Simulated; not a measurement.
# NH3, a composed functional: a self-consistent calculation at fixed positions

Program: an electronic-structure code (development build), plane waves with its own PAW datasets. The system is an isolated atom, molecule or cluster in a periodic box.

## Input

Lengths are in Å, energies in eV and positions fractional. Keys for the starting density, mixing and convergence are left out.

```yaml
crystal:
  lattice:
    - [10.540817, 0.0, 0.0]
    - [0.0, 10.703881, 0.0]
    - [0.0, 0.0, 10.28188]
  atoms:
    - { symbol: "N", position: [0.473943602, 0.522949769, 0.547288858] }
    - { symbol: H, position: [0.563928423, 0.570571552, 0.533712365] }
    - { symbol: H, position: [0.436071577, 0.533798714, 0.447053541] }
    - { symbol: H, position: [0.492908112, 0.429428448, 0.552946459] }
kpoints:
  mp_grid: { grid: [1, 1, 1], shift: [0.0, 0.0, 0.0] }
magnetization:
  spin_polarized: false
scf:
  occupations: { method: fermi_dirac }
  lower_state_search: "off"
hamiltonian:
  pseudopotentials: { kind: paw }
  xc: { exchange: { b88: 0.13, pbe: 0.87 }, correlation: vwn5 }
basis:
  ecutwfc: 420
```

## Result

- Free energy: -441.0814 eV per cell, -110.2704 eV per atom (its zero depends on the PAW datasets)
- Energy extrapolated to zero smearing: -441.0814 eV per cell
- Valence electrons: 8
- k-points at the start of the run: 1
- Spin: not polarised

Electrons near each atom are the smooth valence density's integral over a sphere (radii in Å: N 1.02, H 0.66). The spheres may overlap, only waves up to 11 Å⁻¹ are summed, and the values aren't ionic charges.

| Atom | Electrons |
|---|---|
| N 1 | 5.26 |
| H 2 | 0.86 |
| H 3 | 0.82 |
| H 4 | 0.96 |

Long-wave Fourier components of the smooth valence density, as its integral over the cell times exp(-iG·r), in electrons:

| h k l | d, Å | Re | Im |
|---|---|---|---|
| 0 1 0 | 10.704 | -7.49 | 0.96 |
| 1 0 0 | 10.541 | -7.49 | -0.93 |
| 0 0 1 | 10.282 | -7.32 | 1.74 |
| 1 1 0 | 7.511 | 7.09 | 0.03 |
| 1 -1 0 | 7.511 | 6.96 | 1.77 |
| 0 1 1 | 7.415 | 6.71 | -2.50 |
| 0 1 -1 | 7.415 | 7.03 | 0.75 |
| 1 0 1 | 7.360 | 7.01 | -0.82 |
| 1 0 -1 | 7.360 | 6.72 | 2.49 |
| 1 1 1 | 6.065 | -6.49 | 1.54 |
| 1 1 -1 | 6.065 | -6.51 | -1.55 |
| 1 -1 1 | 6.065 | -6.67 | -0.06 |
| 1 -1 -1 | 6.065 | -6.09 | -3.15 |
| 0 2 0 | 5.352 | 6.16 | -1.68 |

This state isn't known to be the ground state.
